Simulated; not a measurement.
# CaOTi4, PBE +U: a self-consistent calculation at fixed positions

Program: an electronic-structure code (development build), plane waves with its own PAW datasets. The cell is a stack of two films. It was generated, and needn't be a real material.

## Input

Lengths are in Å, energies in eV and positions fractional. Keys for the starting density, mixing and convergence are left out.

```yaml
crystal:
  lattice:
    - [3.304807, -0.044202, -0.002798]
    - [1.614123, 2.811774, 0.040016]
    - [-0.009998, 0.170888, 11.932624]
  atoms:
    - { symbol: Ca, position: [0.049563, 0.390686, 0.085381] }
    - { symbol: O, position: [0.402966, 0.576951, 0.238751] }
    - { symbol: Ti, position: [0.161413, 0.991521, 0.39942] }
    - { symbol: Ti, position: [0.412883, 0.291769, 0.569972] }
    - { symbol: Ti, position: [0.839754, 0.680228, 0.735946] }
    - { symbol: Ti, position: [0.093956, 0.973313, 0.898494] }
  symmetry: { detect: false, time_reversal: true }
kpoints:
  mp_grid: { grid: [6, 6, 2], shift: [0.0, 0.5, 0.0] }
magnetization:
  spin_polarized: true
scf:
  occupations: { method: fermi_dirac }
  lower_state_search: "off"
hamiltonian:
  pseudopotentials: { kind: paw }
  xc: pbe
  hubbard:
    projectors: all-electron-ortho-atomic
    sites: [{ species: Ti, l: d, u: 5.88, j: 0.54 }]
basis:
  ecutwfc: 420
```

## Result

- Free energy: -12365.9547 eV per cell, -2060.9924 eV per atom (its zero depends on the PAW datasets)
- Energy extrapolated to zero smearing: -12365.9285 eV per cell
- Valence electrons: 64
- k-points at the start of the run: 36
- Spin: collinear
- Total spin moment of the cell: about 0.6 μB

Electrons near each atom are the smooth valence density's integral over a sphere (radii in Å: Ca 1.40, O 0.95, Ti 1.40). The spheres may overlap, only waves up to 11 Å⁻¹ are summed, and the values aren't ionic charges. The spin moments are the program's own, from other spheres that don't overlap.

| Atom | Electrons | Spin moment, μB |
|---|---|---|
| Ca 1 | 8.62 | 0.03 |
| O 2 | 5.51 | 0.03 |
| Ti 3 | 10.62 | -1.34 |
| Ti 4 | 11.01 | 1.75 |
| Ti 5 | 11.05 | -1.73 |
| Ti 6 | 10.98 | 1.75 |

Long-wave Fourier components of the smooth valence density, as its integral over the cell times exp(-iG·r), in electrons:

| h k l | d, Å | Re | Im |
|---|---|---|---|
| 0 0 1 | 11.929 | -2.89 | 5.68 |
| 0 0 2 | 5.964 | 0.81 | 1.79 |
| 0 0 3 | 3.976 | -1.55 | -1.52 |
| 0 0 4 | 2.982 | -4.90 | 0.34 |
| 1 0 0 | 2.888 | 8.93 | -11.8 |
| 0 1 0 | 2.832 | 1.04 | -0.17 |
| 1 1 0 | 2.821 | 0.72 | -2.30 |
| 1 0 -1 | 2.817 | 19.7 | -0.63 |
| 1 0 1 | 2.797 | 2.07 | 6.22 |
| 0 1 1 | 2.774 | -5.48 | 5.61 |
| 1 1 1 | 2.754 | -5.31 | -13.3 |
| 0 1 -1 | 2.738 | 1.66 | 1.15 |
| 1 1 -1 | 2.737 | 6.07 | 2.47 |
| 1 0 -2 | 2.615 | -4.29 | -17.3 |

A later search on this cell and these settings reached a state 1.8 meV per atom lower, so the state above isn't the ground state.
